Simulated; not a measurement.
# O6I2K6B2, a composed functional: a self-consistent calculation at fixed positions

Program: an electronic-structure code (development build), plane waves with its own PAW datasets. The cell is a known structure type with other elements put in, then strained and with its atoms displaced. It was generated, and needn't be a real material.

## Input

Lengths are in Å, energies in eV and positions fractional. Keys for the starting density, mixing and convergence are left out.

```yaml
crystal:
  lattice:
    - [3.948538, 2.247667, 5.787262]
    - [-3.962343, 2.257682, 5.792707]
    - [0.001771, -4.495847, 5.78626]
  atoms:
    - { symbol: O, position: [0.919844, 0.750982, 0.57364] }
    - { symbol: O, position: [0.583892, 0.92339, 0.753304] }
    - { symbol: O, position: [0.750298, 0.57406, 0.920392] }
    - { symbol: O, position: [0.076554, 0.249967, 0.425079] }
    - { symbol: O, position: [0.422495, 0.073955, 0.24867] }
    - { symbol: O, position: [0.253735, 0.424534, 0.072462] }
    - { symbol: I, position: [0.998316, 0.002502, 0.999179] }
    - { symbol: I, position: [0.501581, 0.499732, 0.500244] }
    - { symbol: K, position: [0.309559, 0.752314, 0.188011] }
    - { symbol: K, position: [0.187149, 0.311806, 0.751208] }
    - { symbol: K, position: [0.747394, 0.182227, 0.321738] }
    - { symbol: K, position: [0.686913, 0.247709, 0.81997] }
    - { symbol: K, position: [0.817793, 0.675894, 0.250862] }
    - { symbol: K, position: [0.249075, 0.809325, 0.68556] }
    - { symbol: B, position: [0.756119, 0.749141, 0.746437] }
    - { symbol: B, position: [0.251925, 0.249672, 0.248246] }
kpoints:
  mp_grid: { grid: [3, 3, 3], shift: [0.5, 0.5, 0.5] }
magnetization:
  spin_polarized: false
scf:
  occupations: { method: fermi_dirac, width: 0.0154 }
  lower_state_search: "off"
hamiltonian:
  pseudopotentials: { kind: paw }
  xc:
    exchange: { pbe: { weight: 1.0, kappa: 0.846, mu: 0.1246 } }
    correlation: { pbe: { weight: 1.0, beta: 0.0705 } }
basis:
  ecutwfc: 420
```

## Result

- Free energy: -27585.6795 eV per cell, -1724.1050 eV per atom (its zero depends on the PAW datasets)
- Energy extrapolated to zero smearing: -27585.6665 eV per cell
- Valence electrons: 130
- k-points at the start of the run: 14
- Spin: not polarised

Electrons near each atom are the smooth valence density's integral over a sphere (radii in Å: O 0.95, I 1.40, K 1.40, B 1.15). The spheres may overlap, only waves up to 11 Å⁻¹ are summed, and the values aren't ionic charges.

| Atom | Electrons |
|---|---|
| O 1 | 5.77 |
| O 2 | 5.71 |
| O 3 | 5.71 |
| O 4 | 5.71 |
| O 5 | 5.71 |
| O 6 | 5.71 |
| I 7 | 15.49 |
| I 8 | 15.50 |
| K 9 | 8.00 |
| K 10 | 8.02 |
| K 11 | 8.00 |
| K 12 | 8.01 |
| K 13 | 8.01 |
| K 14 | 8.00 |
| B 15 | 5.73 |
| B 16 | 5.43 |

Long-wave Fourier components of the smooth valence density, as its integral over the cell times exp(-iG·r), in electrons:

| h k l | d, Å | Re | Im |
|---|---|---|---|
| 0 1 0 | 6.362 | -0.15 | -0.32 |
| 1 0 0 | 6.345 | 0.28 | 0.47 |
| 0 0 1 | 6.288 | -0.08 | 0.27 |
| 1 1 1 | 5.789 | -0.49 | 0.16 |
| 1 0 1 | 5.365 | 14.1 | -0.23 |
| 0 1 1 | 5.364 | 14.9 | -0.52 |
| 1 1 0 | 5.331 | 14.8 | 0.34 |
| 1 -1 0 | 3.955 | 17.4 | -0.16 |
| 0 1 -1 | 3.915 | 17.3 | -0.49 |
| 1 0 -1 | 3.906 | 17.6 | -0.42 |
| 1 2 1 | 3.667 | 35.8 | -1.35 |
| 2 1 1 | 3.661 | 37.2 | 0.04 |
| 1 1 2 | 3.649 | 36.5 | 0.61 |
| 1 -1 1 | 3.351 | -1.04 | 1.02 |

This state isn't known to be the ground state.
